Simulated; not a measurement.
# PdCo, HSE06: a self-consistent calculation at fixed positions

Program: an electronic-structure code (development build), plane waves with its own PAW datasets. The cell is a known structure type with other elements put in, at an estimated volume. It was generated, and needn't be a real material.

## Input

Lengths are in Å, energies in eV and positions fractional. Keys for the starting density, mixing and convergence are left out.

```yaml
crystal:
  lattice:
    - [3.080509, 0.0, 0.0]
    - [0.0, 3.080509, 0.0]
    - [0.0, 0.0, 3.080509]
  atoms:
    - { symbol: Pd, position: [0.5, 0.5, 0.5], spin: 1.0 }
    - { symbol: Co, position: [0.0, 0.0, 0.0], spin: -3.0 }
kpoints:
  mp_grid: { grid: [4, 4, 4], shift: [0, 0, 0] }
magnetization:
  spin_polarized: true
scf:
  occupations: { method: fermi_dirac }
hamiltonian:
  pseudopotentials: { kind: paw }
  xc: hse06
basis:
  ecutwfc: 420
```

## Result

The hybrid ran on the mesh above. Its free energy and density were then corrected to a 6×6×6 mesh, by adding the change that a PBE run showed between the two meshes.

- Free energy: -12099.9795 eV per cell, -6049.9897 eV per atom (its zero depends on the PAW datasets)
- Valence electrons: 35
- Spin: collinear
- Total spin moment of the cell: about -2.9 μB

Electrons near each atom are the smooth valence density's integral over a sphere (radii in Å: Pd 1.40, Co 1.39). The spheres may overlap, only waves up to 11 Å⁻¹ are summed, and the values aren't ionic charges. The spin moments are the program's own, from other spheres that don't overlap.

| Atom | Electrons | Spin moment, μB |
|---|---|---|
| Pd 1 | 17.30 | -0.30 |
| Co 2 | 16.30 | -2.63 |

Long-wave Fourier components of the smooth valence density, as the integral over the cell of the density times exp(-iG·r), in electrons:

| h k l | d, Å | Re | Im |
|---|---|---|---|
| 0 0 1 | 3.080 | 0.68 | 0.00 |
| 0 1 0 | 3.080 | 0.68 | 0.00 |
| 1 0 0 | 3.080 | 0.68 | 0.00 |
| 0 1 1 | 2.178 | 18.5 | 0.00 |
| 0 1 -1 | 2.178 | 18.5 | 0.00 |
| 1 0 1 | 2.178 | 18.5 | 0.00 |
| 1 0 -1 | 2.178 | 18.5 | 0.00 |
| 1 1 0 | 2.178 | 18.5 | 0.00 |
| 1 -1 0 | 2.178 | 18.5 | 0.00 |
| 1 1 1 | 1.778 | 2.56 | 0.00 |
| 1 1 -1 | 1.778 | 2.56 | 0.00 |
| 1 -1 1 | 1.778 | 2.56 | 0.00 |
| 1 -1 -1 | 1.778 | 2.50 | 0.00 |
| 0 0 2 | 1.540 | 11.8 | 0.00 |

This state isn't known to be the ground state. The atoms' spin moments are those before the correction to the finer mesh.
